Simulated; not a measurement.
# Ge4Rh4Lu4, PBE: a self-consistent calculation at fixed positions

Program: an electronic-structure code (development build), plane waves with its own PAW datasets. The cell is strained, with displaced atoms. It was generated, and needn't be a real material.

## Input

Lengths are in Å, energies in eV and positions fractional. Keys for the starting density, mixing and convergence are left out.

```yaml
crystal:
  lattice:
    - [6.52845, 0.115291, 0.029888]
    - [0.072159, 4.253783, 0.041682]
    - [0.033247, 0.07408, 7.582451]
  atoms:
    - { symbol: Ge, position: [0.774324, 0.258233, 0.625222] }
    - { symbol: Ge, position: [0.711094, 0.734228, 0.085291] }
    - { symbol: Ge, position: [0.290763, 0.243495, 0.88889] }
    - { symbol: Ge, position: [0.205938, 0.779805, 0.400707] }
    - { symbol: Rh, position: [0.160229, 0.269857, 0.567879] }
    - { symbol: Rh, position: [0.336067, 0.744342, 0.069652] }
    - { symbol: Rh, position: [0.647825, 0.29404, 0.925182] }
    - { symbol: Rh, position: [0.8387, 0.720794, 0.44888] }
    - { symbol: Lu, position: [0.528096, 0.265018, 0.291538] }
    - { symbol: Lu, position: [0.999693, 0.703088, 0.820453] }
    - { symbol: Lu, position: [0.004194, 0.236327, 0.213013] }
    - { symbol: Lu, position: [0.49907, 0.738202, 0.692042] }
kpoints:
  mp_grid: { grid: [3, 4, 3], shift: [0.5, 0.0, 0.5] }
magnetization:
  spin_polarized: false
scf:
  occupations: { method: fermi_dirac }
  lower_state_search: "off"
hamiltonian:
  pseudopotentials: { kind: paw }
  xc: pbe
basis:
  ecutwfc: 420
```

## Result

- Free energy: -101731.0413 eV per cell, -8477.5868 eV per atom (its zero depends on the PAW datasets)
- Energy extrapolated to zero smearing: -101730.9489 eV per cell
- Valence electrons: 224
- k-points at the start of the run: 19
- Spin: not polarised

Electrons near each atom are the smooth valence density's integral over a sphere (radii in Å: Ge 1.40, Rh 1.40, Lu 1.40). The spheres may overlap, only waves up to 11 Å⁻¹ are summed, and the values aren't ionic charges.

| Atom | Electrons |
|---|---|
| Ge 1 | 13.40 |
| Ge 2 | 13.43 |
| Ge 3 | 13.40 |
| Ge 4 | 13.35 |
| Rh 5 | 16.47 |
| Rh 6 | 16.48 |
| Rh 7 | 16.65 |
| Rh 8 | 16.44 |
| Lu 9 | 22.97 |
| Lu 10 | 23.03 |
| Lu 11 | 22.99 |
| Lu 12 | 23.03 |

Long-wave Fourier components of the smooth valence density, as the integral over the cell of the density times exp(-iG·r), in electrons:

| h k l | d, Å | Re | Im |
|---|---|---|---|
| 0 0 1 | 7.581 | 1.46 | 3.00 |
| 1 0 0 | 6.525 | -1.31 | 2.86 |
| 1 0 1 | 4.966 | -10.2 | -2.54 |
| 1 0 -1 | 4.925 | -9.87 | 1.88 |
| 0 1 0 | 4.251 | -15.0 | -0.55 |
| 0 0 2 | 3.791 | -16.3 | 2.22 |
| 0 1 1 | 3.739 | -28.2 | -6.52 |
| 0 1 -1 | 3.678 | 22.6 | 10.1 |
| 1 1 0 | 3.619 | 2.42 | -6.30 |
| 1 -1 0 | 3.507 | -2.14 | -8.04 |
| 1 1 1 | 3.294 | 2.05 | -6.13 |
| 1 0 2 | 3.290 | 9.27 | 5.94 |
| 1 0 -2 | 3.266 | -5.97 | -9.60 |
| 2 0 0 | 3.263 | 16.1 | -9.97 |

This state isn't known to be the ground state.
